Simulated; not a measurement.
# Au4Br4, r2SCAN with spin-orbit coupling: a self-consistent calculation at fixed positions

Program: an electronic-structure code (development build), plane waves with its own PAW datasets. The cell is a known structure type with other elements put in, then strained and with its atoms displaced. It was generated, and needn't be a real material.

## Input

Lengths are in Å, energies in eV and positions fractional. Keys for the starting density, mixing and convergence are left out.

```yaml
crystal:
  lattice:
    - [3.944243, -0.022826, 0.007068]
    - [-0.022826, 4.031622, -0.024441]
    - [0.022309, -0.077144, 12.79252]
  atoms:
    - { symbol: Au, position: [0.005563, 0.980222, 0.004262] }
    - { symbol: Au, position: [0.492986, 0.003097, 0.504276] }
    - { symbol: Au, position: [0.521115, 0.487238, 0.990968] }
    - { symbol: Au, position: [0.012389, 0.521557, 0.503774] }
    - { symbol: Br, position: [0.263745, 0.231924, 0.155193] }
    - { symbol: Br, position: [0.23147, 0.244469, 0.656777] }
    - { symbol: Br, position: [0.773969, 0.729119, 0.33448] }
    - { symbol: Br, position: [0.737104, 0.738395, 0.855348] }
kpoints:
  mp_grid: { grid: [5, 5, 2], shift: [0.0, 0.5, 0.5] }
magnetization:
  noncollinear: true
  spin_orbit: true
scf:
  occupations: { method: fermi_dirac }
hamiltonian:
  pseudopotentials: { kind: paw_fr }
  xc: r2scan
basis:
  ecutwfc: 500
```

## Result

- Free energy: -63711.8623 eV per cell, -7963.9828 eV per atom (its zero depends on the PAW datasets)
- Energy extrapolated to zero smearing: -63711.8622 eV per cell
- Valence electrons: 104
- k-points at the start of the run: 25
- Spin: spinor wavefunctions, with every site's spin moment under 0.01 μB

Electrons near each atom are the smooth valence density's integral over a sphere (radii in Å: Au 1.40, Br 1.40). The spheres may overlap, only waves up to 11 Å⁻¹ are summed, and the values aren't ionic charges.

| Atom | Electrons |
|---|---|
| Au 1 | 18.03 |
| Au 2 | 17.88 |
| Au 3 | 18.12 |
| Au 4 | 17.91 |
| Br 5 | 6.19 |
| Br 6 | 6.22 |
| Br 7 | 6.07 |
| Br 8 | 6.52 |

Long-wave Fourier components of the smooth valence density, as its integral over the cell times exp(-iG·r), in electrons:

| h k l | d, Å | Re | Im |
|---|---|---|---|
| 0 0 1 | 12.792 | 0.75 | 1.00 |
| 0 0 2 | 6.396 | 58.8 | -0.73 |
| 0 0 3 | 4.264 | 0.28 | 5.15 |
| 0 1 0 | 4.031 | -0.16 | 2.27 |
| 1 0 0 | 3.944 | 0.50 | -0.36 |
| 0 1 -1 | 3.858 | -0.28 | 0.58 |
| 0 1 1 | 3.832 | 0.48 | -1.74 |
| 1 0 1 | 3.773 | -0.57 | 2.11 |
| 1 0 -1 | 3.765 | -0.96 | 4.71 |
| 0 1 -2 | 3.429 | 12.7 | 5.58 |
| 0 1 2 | 3.392 | -12.1 | -1.18 |
| 1 0 2 | 3.362 | -12.8 | -2.18 |
| 1 0 -2 | 3.352 | 12.6 | 1.73 |
| 0 0 4 | 3.198 | 39.8 | -0.80 |

This state isn't known to be the ground state.
